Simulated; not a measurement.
# S2F2Er2, LDA: a self-consistent calculation at fixed positions

Program: an electronic-structure code (development build), plane waves with its own PAW datasets. The cell is a known structure type with other elements put in, at an estimated volume. It was generated, and needn't be a real material.

## Input

Lengths are in Å, energies in eV and positions fractional. Keys for the starting density, mixing and convergence are left out.

```yaml
crystal:
  lattice:
    - [3.79702, 0.0, 0.0]
    - [0.0, 3.79702, 0.0]
    - [0.0, 0.0, 6.72613]
  atoms:
    - { symbol: S, position: [0.25, 0.25, 0.647] }
    - { symbol: S, position: [0.75, 0.75, 0.353] }
    - { symbol: F, position: [0.75, 0.25, 0.0] }
    - { symbol: F, position: [0.25, 0.75, 0.0] }
    - { symbol: Er, position: [0.25, 0.25, 0.22943], spin: 3, spin_axis: [1.0, 0.0, 0.0] }
    - { symbol: Er, position: [0.75, 0.75, 0.77057], spin: 3, spin_axis: [-0.5, 0.86602, 0.0] }
kpoints:
  mp_grid: { grid: [5, 5, 3], shift: [0.5, 0.5, 0.5] }
magnetization:
  noncollinear: true
  spin_orbit: false
scf:
  occupations: { method: fermi_dirac, width: 0.0246 }
hamiltonian:
  pseudopotentials: { kind: paw }
  xc: lda
basis:
  ecutwfc: 420
```

## Result

- Free energy: -27063.0937 eV per cell, -4510.5156 eV per atom (its zero depends on the PAW datasets)
- Energy extrapolated to zero smearing: -27063.0639 eV per cell
- Valence electrons: 70
- k-points at the start of the run: 12
- Spin: spinor wavefunctions
- Total spin moment of the cell: about (0.0, 0.0, 0.0) μB

Electrons near each atom are the smooth valence density's integral over a sphere (radii in Å: S 1.32, F 0.96, Er 1.40). The spheres may overlap, only waves up to 11 Å⁻¹ are summed, and the values aren't ionic charges. The spin moments are the program's own, under a smooth weight round each atom that overlaps its neighbours', so an atom can show some of a neighbour's spin and they needn't add up to the total.

| Atom | Electrons | Spin moment (x, y, z), μB |
|---|---|---|
| S 1 | 5.36 | -0.04, 0.02, 0.00 |
| S 2 | 5.36 | 0.04, -0.02, 0.00 |
| F 3 | 6.70 | 0.00, 0.00, 0.00 |
| F 4 | 6.70 | 0.00, 0.00, 0.00 |
| Er 5 | 19.87 | 2.27, -1.31, 0.00 |
| Er 6 | 19.87 | -2.27, 1.31, 0.00 |

Long-wave Fourier components of the smooth valence density, as its integral over the cell times exp(-iG·r), in electrons:

| h k l | d, Å | Re | Im |
|---|---|---|---|
| 0 0 1 | 6.726 | 12.2 | 0.00 |
| 0 0 2 | 3.363 | -20.2 | 0.00 |
| 0 1 1 | 3.307 | -25.4 | 0.00 |
| 0 1 -1 | 3.307 | 25.4 | 0.00 |
| 1 0 1 | 3.307 | -25.4 | 0.00 |
| 1 0 -1 | 3.307 | 25.4 | 0.00 |
| 1 1 0 | 2.685 | -20.8 | 0.00 |
| 1 -1 0 | 2.685 | 20.8 | 0.00 |
| 0 1 2 | 2.518 | -9.99 | 0.00 |
| 0 1 -2 | 2.518 | 9.99 | 0.00 |
| 1 0 2 | 2.518 | -9.99 | 0.00 |
| 1 0 -2 | 2.518 | 9.99 | 0.00 |
| 1 1 1 | 2.494 | 8.64 | 0.00 |
| 1 1 -1 | 2.494 | 8.64 | 0.00 |

This state isn't known to be the ground state. An open f shell has many self-consistent states, and a run often ends in a higher one.
